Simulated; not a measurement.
# Sn4Cu4Gd3, r2SCAN: a self-consistent calculation at fixed positions

Program: an electronic-structure code (development build), plane waves with its own PAW datasets. The cell is strained, with displaced atoms. It was generated, and needn't be a real material.

## Input

Lengths are in Å, energies in eV and positions fractional. Keys for the starting density, mixing and convergence are left out.

```yaml
crystal:
  lattice:
    - [-0.0045, -0.0093, 4.562063]
    - [0.001195, -7.105965, 0.014438]
    - [7.515854, 3.556364, -2.295663]
  atoms:
    - { symbol: Sn, position: [0.463799, 0.793115, 0.988143] }
    - { symbol: Sn, position: [0.46884, 0.18979, 0.984142] }
    - { symbol: Cu, position: [0.325375, 0.143849, 0.671977] }
    - { symbol: Cu, position: [0.654055, 0.853512, 0.332955] }
    - { symbol: Cu, position: [0.290593, 0.518649, 0.652517] }
    - { symbol: Cu, position: [0.656572, 0.495667, 0.323192] }
    - { symbol: Gd, position: [0.993947, 0.482707, 0.994101] }
    - { symbol: Gd, position: [0.113066, 0.121752, 0.260468] }
    - { symbol: Gd, position: [0.842799, 0.869627, 0.742417] }
    - { symbol: Sn, position: [0.204612, 0.713, 0.430137] }
    - { symbol: Sn, position: [0.783535, 0.281586, 0.582561] }
kpoints:
  mp_grid: { grid: [4, 3, 3], shift: [0.0, 0.5, 0.5] }
magnetization:
  spin_polarized: false
scf:
  occupations: { method: fermi_dirac }
  lower_state_search: standard
hamiltonian:
  pseudopotentials: { kind: paw }
  xc: r2scan
basis:
  ecutwfc: 500
```

## Result

- Free energy: -78699.6116 eV per cell, -7154.5101 eV per atom (its zero depends on the PAW datasets)
- Energy extrapolated to zero smearing: -78699.3620 eV per cell
- Valence electrons: 186
- k-points at the start of the run: 19
- Spin: not polarised

Electrons near each atom are the smooth valence density's integral over a sphere (radii in Å: Sn 1.40, Cu 1.40, Gd 1.40). The spheres may overlap, only waves up to 11 Å⁻¹ are summed, and the values aren't ionic charges.

| Atom | Electrons |
|---|---|
| Sn 1 | 12.45 |
| Sn 2 | 12.53 |
| Cu 3 | 18.54 |
| Cu 4 | 18.45 |
| Cu 5 | 18.48 |
| Cu 6 | 18.43 |
| Gd 7 | 15.84 |
| Gd 8 | 15.77 |
| Gd 9 | 15.83 |
| Sn 10 | 12.36 |
| Sn 11 | 12.35 |

Long-wave Fourier components of the smooth valence density, as the integral over the cell of the density times exp(-iG·r), in electrons:

| h k l | d, Å | Re | Im |
|---|---|---|---|
| 0 0 1 | 7.514 | -18.9 | 2.59 |
| 0 1 0 | 6.425 | -4.73 | 1.02 |
| 0 1 -1 | 6.423 | -8.48 | -4.28 |
| 1 0 -1 | 4.368 | -19.4 | -2.50 |
| 1 0 0 | 4.363 | -14.8 | -4.61 |
| 0 1 1 | 4.095 | 14.9 | -1.23 |
| 0 1 -2 | 4.094 | 11.0 | -2.99 |
| 1 1 -1 | 3.846 | 15.5 | 1.93 |
| 1 -1 0 | 3.832 | 8.60 | 5.21 |
| 0 0 2 | 3.757 | -13.9 | 2.07 |
| 0 2 -1 | 3.553 | -3.00 | 7.28 |
| 1 1 -2 | 3.426 | -13.3 | 3.66 |
| 1 1 0 | 3.422 | -18.2 | -2.99 |
| 1 -1 -1 | 3.416 | -12.6 | 2.22 |

This state isn't known to be the ground state. Spin polarisation was switched off, and a magnetic state may lie much lower.
